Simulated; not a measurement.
# Ge2Br6, PBE: a self-consistent calculation at fixed positions

Program: an electronic-structure code (development build), plane waves with its own PAW datasets. The cell is a known structure type with other elements put in, then strained and with its atoms displaced. It was generated, and needn't be a real material.

## Input

Lengths are in Å, energies in eV and positions fractional. Keys for the starting density, mixing and convergence are left out.

```yaml
crystal:
  lattice:
    - [6.568444, -0.118274, 0.410784]
    - [-3.38665, 5.886063, -0.150173]
    - [0.450246, -3.825327, 6.157928]
  atoms:
    - { symbol: Ge, position: [0.330216, 0.644648, 0.001834] }
    - { symbol: Ge, position: [0.707265, 0.321596, 0.006543] }
    - { symbol: Br, position: [0.744804, 0.169152, 0.227876] }
    - { symbol: Br, position: [0.056981, 0.804903, 0.253263] }
    - { symbol: Br, position: [0.479961, 0.552125, 0.234624] }
    - { symbol: Br, position: [0.283035, 0.790687, 0.741073] }
    - { symbol: Br, position: [0.974342, 0.243488, 0.764682] }
    - { symbol: Br, position: [0.618127, 0.492626, 0.742935] }
kpoints:
  mp_grid: { grid: [3, 4, 3], shift: [0.0, 0.5, 0.5] }
magnetization:
  spin_polarized: false
scf:
  occupations: { method: fermi_dirac }
  lower_state_search: "off"
hamiltonian:
  pseudopotentials: { kind: paw }
  xc: pbe
basis:
  ecutwfc: 420
```

## Result

- Free energy: -25291.4973 eV per cell, -3161.4372 eV per atom (its zero depends on the PAW datasets)
- Energy extrapolated to zero smearing: -25291.3947 eV per cell
- Valence electrons: 70
- k-points at the start of the run: 18
- Spin: not polarised

Electrons near each atom are the smooth valence density's integral over a sphere (radii in Å: Ge 1.40, Br 1.40). The spheres may overlap, only waves up to 11 Å⁻¹ are summed, and the values aren't ionic charges.

| Atom | Electrons |
|---|---|
| Ge 1 | 12.77 |
| Ge 2 | 12.82 |
| Br 3 | 6.07 |
| Br 4 | 6.07 |
| Br 5 | 6.10 |
| Br 6 | 6.00 |
| Br 7 | 6.17 |
| Br 8 | 6.00 |

Long-wave Fourier components of the smooth valence density, as its integral over the cell times exp(-iG·r), in electrons:

| h k l | d, Å | Re | Im |
|---|---|---|---|
| 0 0 1 | 6.158 | 26.0 | -0.53 |
| 1 0 0 | 5.548 | -9.37 | 3.09 |
| 0 1 -1 | 5.518 | -14.7 | 0.18 |
| 1 -1 0 | 5.373 | -15.9 | 3.67 |
| 1 -1 1 | 5.138 | -15.5 | 2.72 |
| 0 1 0 | 4.976 | -16.5 | 0.38 |
| 1 0 -1 | 4.560 | -11.9 | 1.20 |
| 1 0 1 | 3.789 | -4.91 | 2.24 |
| 0 1 -2 | 3.580 | -7.51 | -3.41 |
| 1 -1 -1 | 3.447 | -10.4 | 4.65 |
| 1 -2 1 | 3.393 | 7.22 | -6.00 |
| 1 1 -1 | 3.283 | 9.92 | 2.20 |
| 1 -1 2 | 3.264 | -10.4 | 3.31 |
| 2 -1 0 | 3.264 | 12.4 | -4.62 |

This state isn't known to be the ground state.
